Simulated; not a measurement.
# Rb6B2Si4, r2SCAN: a self-consistent calculation at fixed positions

Program: an electronic-structure code (development build), plane waves with its own PAW datasets. The cell is a known structure type with other elements put in, at an estimated volume. It was generated, and needn't be a real material.

## Input

Lengths are in Å, energies in eV and positions fractional. Keys for the starting density, mixing and convergence are left out.

```yaml
crystal:
  lattice:
    - [4.776696, 4.698593, 0.0]
    - [4.776696, -4.698593, 0.0]
    - [3.239541, 0.0, -9.012968]
  atoms:
    - { symbol: Rb, position: [0.34005, 0.65995, 0.75] }
    - { symbol: Rb, position: [0.65995, 0.34005, 0.25] }
    - { symbol: Rb, position: [0.15518, 0.25536, 0.51929] }
    - { symbol: Rb, position: [0.74464, 0.84482, 0.98071] }
    - { symbol: Rb, position: [0.84482, 0.74464, 0.48071] }
    - { symbol: Rb, position: [0.25536, 0.15518, 0.01929] }
    - { symbol: B, position: [0.71279, 0.28721, 0.75] }
    - { symbol: B, position: [0.28721, 0.71279, 0.25] }
    - { symbol: Si, position: [0.59779, 0.16659, 0.64824] }
    - { symbol: Si, position: [0.83341, 0.40221, 0.85176] }
    - { symbol: Si, position: [0.40221, 0.83341, 0.35176] }
    - { symbol: Si, position: [0.16659, 0.59779, 0.14824] }
kpoints:
  mp_grid: { grid: [3, 3, 2], shift: [0.5, 0.5, 0.0] }
magnetization:
  spin_polarized: false
scf:
  occupations: { method: fermi_dirac, width: 0.0693 }
  lower_state_search: "off"
hamiltonian:
  pseudopotentials: { kind: paw }
  xc: r2scan
basis:
  ecutwfc: 500
```

## Result

- Free energy: -22533.0942 eV per cell, -1877.7578 eV per atom (its zero depends on the PAW datasets)
- Energy extrapolated to zero smearing: -22532.9965 eV per cell
- Valence electrons: 76
- k-points at the start of the run: 8
- Spin: not polarised

Electrons near each atom are the smooth valence density's integral over a sphere (radii in Å: Rb 1.40, B 1.15, Si 1.40). The spheres may overlap, only waves up to 11 Å⁻¹ are summed, and the values aren't ionic charges.

| Atom | Electrons |
|---|---|
| Rb 1 | 7.47 |
| Rb 2 | 7.47 |
| Rb 3 | 7.47 |
| Rb 4 | 7.47 |
| Rb 5 | 7.47 |
| Rb 6 | 7.47 |
| B 7 | 3.24 |
| B 8 | 3.24 |
| Si 9 | 3.51 |
| Si 10 | 3.51 |
| Si 11 | 3.51 |
| Si 12 | 3.51 |

Long-wave Fourier components of the smooth valence density, as its integral over the cell times exp(-iG·r), in electrons:

| h k l | d, Å | Re | Im |
|---|---|---|---|
| 0 1 0 | 6.496 | -3.50 | 0.00 |
| 1 0 0 | 6.496 | -3.50 | 0.00 |
| 0 1 1 | 6.013 | 3.96 | 0.00 |
| 1 0 1 | 6.013 | -3.96 | 0.00 |
| 0 1 -1 | 4.748 | 3.14 | 0.00 |
| 1 0 -1 | 4.748 | -3.14 | 0.00 |
| 1 -1 0 | 4.699 | 1.42 | 0.00 |
| 0 0 2 | 4.506 | 4.36 | 0.00 |
| 1 1 0 | 4.495 | -3.29 | 0.00 |
| 0 1 2 | 4.217 | 7.24 | 0.00 |
| 1 0 2 | 4.217 | 7.24 | 0.00 |
| 1 -1 1 | 4.166 | -7.27 | 0.00 |
| 1 -1 -1 | 4.166 | 7.27 | 0.00 |
| 1 1 2 | 3.912 | -28.7 | 0.00 |

This state isn't known to be the ground state.
